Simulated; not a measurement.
# Mn4Se4SnCdRh, r2SCAN: a self-consistent calculation at fixed positions

Program: an electronic-structure code (development build), plane waves with its own PAW datasets. The cell is a stack of two films. It was generated, and needn't be a real material.

## Input

Lengths are in Å, energies in eV and positions fractional. Keys for the starting density, mixing and convergence are left out.

```yaml
crystal:
  lattice:
    - [4.232311, -0.013636, -0.016901]
    - [2.104347, 3.627224, -0.004919]
    - [-0.066881, 0.016139, 16.616325]
  atoms:
    - { symbol: Mn, position: [0.533987, 0.43637, 0.060745], spin: 4.5 }
    - { symbol: Mn, position: [0.864792, 0.750123, 0.245927], spin: -4.5 }
    - { symbol: Mn, position: [0.227984, 0.046936, 0.41453], spin: 4.5 }
    - { symbol: Mn, position: [0.558027, 0.386926, 0.59513], spin: -4.5 }
    - { symbol: Se, position: [0.887226, 0.722177, 0.118406] }
    - { symbol: Se, position: [0.235219, 0.07342, 0.297042] }
    - { symbol: Se, position: [0.565822, 0.401342, 0.466658] }
    - { symbol: Se, position: [0.882489, 0.72422, 0.646435] }
    - { symbol: Sn, position: [0.646816, 0.450066, 0.851403] }
    - { symbol: Cd, position: [0.277947, 0.11328, 0.784119] }
    - { symbol: Rh, position: [0.957374, 0.782624, 0.913012], spin: 1.0 }
kpoints:
  mp_grid: { grid: [5, 5, 1], shift: [0.0, 0.5, 0.0] }
magnetization:
  spin_polarized: true
scf:
  occupations: { method: fermi_dirac }
hamiltonian:
  pseudopotentials: { kind: paw }
  xc: r2scan
total_charge: 1
basis:
  ecutwfc: 500
```

## Result

- Free energy: -58261.8307 eV per cell, -5296.5301 eV per atom (its zero depends on the PAW datasets)
- Energy extrapolated to zero smearing: -58261.7560 eV per cell
- Valence electrons: 174
- k-points at the start of the run: 13
- Spin: collinear
- Total spin moment of the cell: about 0.6 μB

Electrons near each atom are the smooth valence density's integral over a sphere (radii in Å: Mn 1.40, Se 1.40, Sn 1.40, Cd 1.40, Rh 1.40). The spheres may overlap, only waves up to 11 Å⁻¹ are summed, and the values aren't ionic charges. The spin moments are the program's own, from other spheres that don't overlap.

| Atom | Electrons | Spin moment, μB |
|---|---|---|
| Mn 1 | 13.72 | 4.34 |
| Mn 2 | 14.32 | -3.73 |
| Mn 3 | 14.67 | 3.46 |
| Mn 4 | 14.30 | -3.69 |
| Se 5 | 15.36 | 0.03 |
| Se 6 | 15.71 | -0.01 |
| Se 7 | 15.38 | 0.03 |
| Se 8 | 15.03 | 0.05 |
| Sn 9 | 12.46 | 0.01 |
| Cd 10 | 18.73 | 0.00 |
| Rh 11 | 16.10 | 0.11 |

Long-wave Fourier components of the smooth valence density, as its integral over the cell times exp(-iG·r), in electrons:

| h k l | d, Å | Re | Im |
|---|---|---|---|
| 0 0 1 | 16.616 | -2.20 | 2.92 |
| 0 0 2 | 8.308 | -7.02 | 8.02 |
| 0 0 3 | 5.539 | -10.7 | 0.20 |
| 0 0 4 | 4.154 | -19.0 | -13.7 |
| 1 0 0 | 3.668 | -0.77 | 8.66 |
| 1 1 0 | 3.647 | -4.64 | 6.06 |
| 0 1 0 | 3.634 | -6.32 | 7.15 |
| 1 0 -1 | 3.587 | 19.1 | 21.3 |
| 1 0 1 | 3.575 | 11.7 | 3.49 |
| 1 1 -1 | 3.567 | -3.65 | 9.48 |
| 1 1 1 | 3.558 | -10.9 | 21.9 |
| 0 1 1 | 3.551 | 3.16 | 11.7 |
| 0 1 -1 | 3.549 | -16.0 | 31.2 |
| 1 0 -2 | 3.365 | -52.7 | 13.7 |

This state isn't known to be the ground state.
